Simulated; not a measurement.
# Na2Eu2As2S8, a composed functional: a self-consistent calculation at fixed positions

Program: an electronic-structure code (development build), plane waves with its own PAW datasets. The cell is a slab in vacuum. It was generated, and needn't be a real material.

## Input

Lengths are in Å, energies in eV and positions fractional. Keys for the starting density, mixing and convergence are left out.

```yaml
crystal:
  lattice:
    - [5.903788, 0.0, 0.0]
    - [-2.221476, -5.640578, 0.0]
    - [0.0, 0.0, 25.48280407]
  atoms:
    - { symbol: Na, position: [0.431813, 0.793504, 0.33355827] }
    - { symbol: Na, position: [0.79585, 0.382128, 0.53871792] }
    - { symbol: Eu, position: [0.060312, 0.017937, 0.63956569] }
    - { symbol: Eu, position: [0.04066, 0.019774, 0.445327] }
    - { symbol: As, position: [0.386628, 0.772642, 0.54196806] }
    - { symbol: As, position: [0.813317, 0.335105, 0.34312085] }
    - { symbol: S, position: [0.194007, 0.55402, 0.61896088] }
    - { symbol: S, position: [0.621464, 0.127147, 0.66644173] }
    - { symbol: S, position: [0.201671, 0.605715, 0.467841] }
    - { symbol: S, position: [0.608089, 0.187781, 0.41714647] }
    - { symbol: S, position: [0.757199, 0.834412, 0.53715427] }
    - { symbol: S, position: [0.878127, 0.715381, 0.3406141] }
    - { symbol: S, position: [0.134254, 0.303099, 0.34094458] }
    - { symbol: S, position: [0.316779, 0.089293, 0.54916813] }
kpoints:
  mp_grid: { grid: [4, 3, 1], shift: [0.0, 0.5, 0.0] }
magnetization:
  spin_polarized: false
scf:
  occupations: { method: cold, width: 0.0598 }
  lower_state_search: "off"
hamiltonian:
  pseudopotentials: { kind: paw }
  xc: { exchange: { b88: 0.22, rpw86: 0.78 }, correlation: pbesol }
efield:
  axis: 3
  dipole_correction: true
basis:
  ecutwfc: 420
```

## Result

- Free energy: -37768.9571 eV per cell, -2697.7827 eV per atom (its zero depends on the PAW datasets)
- Energy extrapolated to zero smearing: -37768.9576 eV per cell
- Valence electrons: 130
- k-points at the start of the run: 7
- Spin: not polarised

Electrons near each atom are the smooth valence density's integral over a sphere (radii in Å: Na 1.40, Eu 1.40, As 1.40, S 1.32). The spheres may overlap, only waves up to 11 Å⁻¹ are summed, and the values aren't ionic charges.

| Atom | Electrons |
|---|---|
| Na 1 | 8.19 |
| Na 2 | 8.25 |
| Eu 3 | 14.59 |
| Eu 4 | 14.58 |
| As 5 | 14.59 |
| As 6 | 14.62 |
| S 7 | 5.17 |
| S 8 | 5.07 |
| S 9 | 5.31 |
| S 10 | 5.32 |
| S 11 | 5.52 |
| S 12 | 5.34 |
| S 13 | 5.57 |
| S 14 | 5.52 |

Long-wave Fourier components of the smooth valence density, as its integral over the cell times exp(-iG·r), in electrons:

| h k l | d, Å | Re | Im |
|---|---|---|---|
| 0 0 1 | 25.483 | -98.5 | -8.64 |
| 0 0 2 | 12.741 | 30.6 | 5.00 |
| 0 0 3 | 8.494 | 19.5 | 9.32 |
| 0 0 4 | 6.371 | -21.5 | -20.5 |
| 0 1 0 | 5.641 | 19.6 | -1.10 |
| 0 1 1 | 5.507 | -19.8 | 9.92 |
| 0 1 -1 | 5.507 | -12.3 | -14.6 |
| 1 0 0 | 5.493 | 16.8 | -2.98 |
| 1 0 1 | 5.370 | -1.10 | 3.92 |
| 1 0 -1 | 5.370 | -22.7 | 6.58 |
| 0 1 2 | 5.158 | 16.0 | -1.49 |
| 0 1 -2 | 5.158 | -0.59 | 20.4 |
| 0 0 5 | 5.097 | -7.57 | 17.6 |
| 1 0 2 | 5.044 | -13.2 | -5.18 |

This state isn't known to be the ground state.
